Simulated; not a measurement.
# Sn3Rh3Cu3, r2SCAN: a self-consistent calculation at fixed positions

Program: an electronic-structure code (development build), plane waves with its own PAW datasets. The cell is a known structure type with other elements put in, then strained and with its atoms displaced. It was generated, and needn't be a real material.

## Input

Lengths are in Å, energies in eV and positions fractional. Keys for the starting density, mixing and convergence are left out.

```yaml
crystal:
  lattice:
    - [3.560815, 6.304449, -0.198584]
    - [-3.490545, 6.263878, -0.209534]
    - [0.005361, -0.11536, 3.306648]
  atoms:
    - { symbol: Sn, position: [0.726378, 0.265782, 0.49214] }
    - { symbol: Sn, position: [0.268413, 0.996724, 0.489007] }
    - { symbol: Sn, position: [0.993519, 0.733587, 0.500481] }
    - { symbol: Rh, position: [0.322647, 0.341431, 0.515393] }
    - { symbol: Rh, position: [0.676864, 0.654757, 0.500186] }
    - { symbol: Cu, position: [0.400292, 0.592815, 0.992666] }
    - { symbol: Cu, position: [0.595294, 0.006292, 0.000959] }
    - { symbol: Cu, position: [0.009607, 0.386266, 0.992909] }
    - { symbol: Rh, position: [0.999795, 0.998028, 0.999801] }
kpoints:
  mp_grid: { grid: [3, 3, 5], shift: [0.0, 0.0, 0.0] }
magnetization:
  spin_polarized: false
scf:
  occupations: { method: cold, width: 0.0804 }
  lower_state_search: "off"
hamiltonian:
  pseudopotentials: { kind: paw }
  xc: r2scan
basis:
  ecutwfc: 500
```

## Result

- Free energy: -57255.4468 eV per cell, -6361.7163 eV per atom (its zero depends on the PAW datasets)
- Energy extrapolated to zero smearing: -57255.4465 eV per cell
- Valence electrons: 150
- k-points at the start of the run: 23
- Spin: not polarised

Electrons near each atom are the smooth valence density's integral over a sphere (radii in Å: Sn 1.40, Rh 1.40, Cu 1.40). The spheres may overlap, only waves up to 11 Å⁻¹ are summed, and the values aren't ionic charges.

| Atom | Electrons |
|---|---|
| Sn 1 | 12.49 |
| Sn 2 | 12.44 |
| Sn 3 | 12.51 |
| Rh 4 | 16.35 |
| Rh 5 | 16.28 |
| Cu 6 | 18.47 |
| Cu 7 | 18.44 |
| Cu 8 | 18.49 |
| Rh 9 | 16.86 |

Long-wave Fourier components of the smooth valence density, as its integral over the cell times exp(-iG·r), in electrons:

| h k l | d, Å | Re | Im |
|---|---|---|---|
| 1 1 0 | 6.273 | -1.54 | 1.07 |
| 1 0 0 | 6.177 | -0.74 | -1.03 |
| 0 1 0 | 6.117 | -2.55 | -2.32 |
| 2 1 0 | 3.615 | 3.99 | -12.4 |
| 1 2 0 | 3.579 | 4.02 | 13.2 |
| 1 -1 0 | 3.526 | 6.61 | 12.7 |
| 0 0 1 | 3.301 | 7.71 | 1.41 |
| 2 2 0 | 3.136 | 15.1 | 1.46 |
| 2 0 0 | 3.089 | 14.5 | -1.36 |
| 0 2 0 | 3.058 | 17.1 | 0.23 |
| 1 1 -1 | 3.006 | 7.72 | 1.07 |
| 0 1 -1 | 2.950 | 6.95 | 0.17 |
| 1 0 -1 | 2.948 | 3.61 | -1.38 |
| 1 0 1 | 2.876 | 5.84 | -1.60 |

This state isn't known to be the ground state.
